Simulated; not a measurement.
# Rh2As4, r2SCAN: a self-consistent calculation at fixed positions

Program: an electronic-structure code (development build), plane waves with its own PAW datasets. The cell is a known structure type with other elements put in, at an estimated volume. It was generated, and needn't be a real material.

## Input

Lengths are in Å, energies in eV and positions fractional. Keys for the starting density, mixing and convergence are left out.

```yaml
crystal:
  lattice:
    - [5.425667, 0.0, 0.0]
    - [0.0, 6.180857, 0.0]
    - [0.0, 0.0, 2.967279]
  atoms:
    - { symbol: Rh, position: [0.0, 0.0, 0.0] }
    - { symbol: Rh, position: [0.5, 0.5, 0.5] }
    - { symbol: As, position: [0.17, 0.3666, 0.0] }
    - { symbol: As, position: [0.83, 0.6334, 0.0] }
    - { symbol: As, position: [0.67, 0.1334, 0.5] }
    - { symbol: As, position: [0.33, 0.8666, 0.5] }
kpoints:
  mp_grid: { grid: [4, 3, 6], shift: [0.0, 0.5, 0.5] }
magnetization:
  spin_polarized: false
scf:
  occupations: { method: fermi_dirac }
  lower_state_search: "off"
hamiltonian:
  pseudopotentials: { kind: paw }
  xc: r2scan
basis:
  ecutwfc: 500
```

## Result

- Free energy: -32291.6876 eV per cell, -5381.9479 eV per atom (its zero depends on the PAW datasets)
- Energy extrapolated to zero smearing: -32291.6526 eV per cell
- Valence electrons: 94
- k-points at the start of the run: 18
- Spin: not polarised

Electrons near each atom are the smooth valence density's integral over a sphere (radii in Å: Rh 1.40, As 1.40). The spheres may overlap, only waves up to 11 Å⁻¹ are summed, and the values aren't ionic charges.

| Atom | Electrons |
|---|---|
| Rh 1 | 16.65 |
| Rh 2 | 16.65 |
| As 3 | 14.27 |
| As 4 | 14.27 |
| As 5 | 14.27 |
| As 6 | 14.27 |

Long-wave Fourier components of the smooth valence density, as the integral over the cell of the density times exp(-iG·r), in electrons:

| h k l | d, Å | Re | Im |
|---|---|---|---|
| 1 1 0 | 4.077 | 11.0 | 0.00 |
| 1 -1 0 | 4.077 | 11.0 | 0.00 |
| 0 2 0 | 3.090 | 17.7 | 0.00 |
| 2 0 0 | 2.713 | -0.45 | 0.00 |
| 1 2 0 | 2.685 | 32.2 | 0.00 |
| 1 -2 0 | 2.685 | -32.2 | 0.00 |
| 0 1 1 | 2.675 | -5.48 | 0.00 |
| 0 1 -1 | 2.675 | -5.48 | 0.00 |
| 1 0 1 | 2.603 | 36.3 | 0.00 |
| 1 0 -1 | 2.603 | 36.3 | 0.00 |
| 2 1 0 | 2.484 | -22.0 | 0.00 |
| 2 -1 0 | 2.484 | 22.0 | 0.00 |
| 1 1 1 | 2.399 | -22.1 | 0.00 |
| 1 1 -1 | 2.399 | -22.1 | 0.00 |

This state isn't known to be the ground state.
